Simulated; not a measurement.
# Co3B2Ce, PBE: a self-consistent calculation at fixed positions

Program: an electronic-structure code (development build), plane waves with its own PAW datasets. The cell is strained, with displaced atoms. It was generated, and needn't be a real material.

## Input

Lengths are in Å, energies in eV and positions fractional. Keys for the starting density, mixing and convergence are left out.

```yaml
crystal:
  lattice:
    - [5.13160017, -0.00266869, -0.02540434]
    - [-2.56811124, 4.43704248, -0.01140957]
    - [-0.01524963, -0.01671282, 3.07815504]
  atoms:
    - { symbol: Co, position: [0.49176874, 0.98581051, 0.48948926] }
    - { symbol: Co, position: [0.4974727, 0.50959665, 0.50175817] }
    - { symbol: Co, position: [0.01312363, 0.50638, 0.48294997] }
    - { symbol: B, position: [0.32127917, 0.65868076, 0.99426427] }
    - { symbol: B, position: [0.66347511, 0.33641603, 0.99919286] }
    - { symbol: Ce, position: [0.0052351, 0.00529143, 0.99405309] }
kpoints:
  mp_grid: { grid: [4, 4, 6], shift: [0.0, 0.5, 0.5] }
magnetization:
  spin_polarized: false
scf:
  occupations: { method: fermi_dirac }
  lower_state_search: "off"
hamiltonian:
  pseudopotentials: { kind: paw }
  xc: pbe
basis:
  ecutwfc: 420
```

## Result

- Free energy: -22268.5849 eV per cell, -3711.4308 eV per atom (its zero depends on the PAW datasets)
- Energy extrapolated to zero smearing: -22268.5034 eV per cell
- Valence electrons: 69
- k-points at the start of the run: 48
- Spin: not polarised

Electrons near each atom are the smooth valence density's integral over a sphere (radii in Å: Co 1.39, B 1.15, Ce 1.40). The spheres may overlap, only waves up to 11 Å⁻¹ are summed, and the values aren't ionic charges.

| Atom | Electrons |
|---|---|
| Co 1 | 17.16 |
| Co 2 | 17.20 |
| Co 3 | 17.24 |
| B 4 | 2.97 |
| B 5 | 2.80 |
| Ce 6 | 9.49 |

Long-wave Fourier components of the smooth valence density, as its integral over the cell times exp(-iG·r), in electrons:

| h k l | d, Å | Re | Im |
|---|---|---|---|
| 1 -1 0 | 4.444 | -9.26 | 2.24 |
| 1 0 0 | 4.440 | -9.19 | -2.57 |
| 0 1 0 | 4.436 | -9.42 | 2.51 |
| 0 0 1 | 3.078 | -30.6 | -1.84 |
| 2 -1 0 | 2.566 | -6.17 | 0.62 |
| 1 -2 0 | 2.563 | -6.10 | 0.01 |
| 1 1 0 | 2.561 | -6.13 | -0.79 |
| 1 0 -1 | 2.546 | 13.9 | 2.06 |
| 0 1 -1 | 2.542 | 13.5 | -2.73 |
| 1 -1 -1 | 2.534 | 13.5 | -4.03 |
| 1 -1 1 | 2.527 | 13.6 | 0.41 |
| 0 1 1 | 2.516 | 13.6 | -1.83 |
| 1 0 1 | 2.513 | 13.5 | 1.05 |
| 2 -2 0 | 2.222 | 32.4 | -0.16 |

This state isn't known to be the ground state.
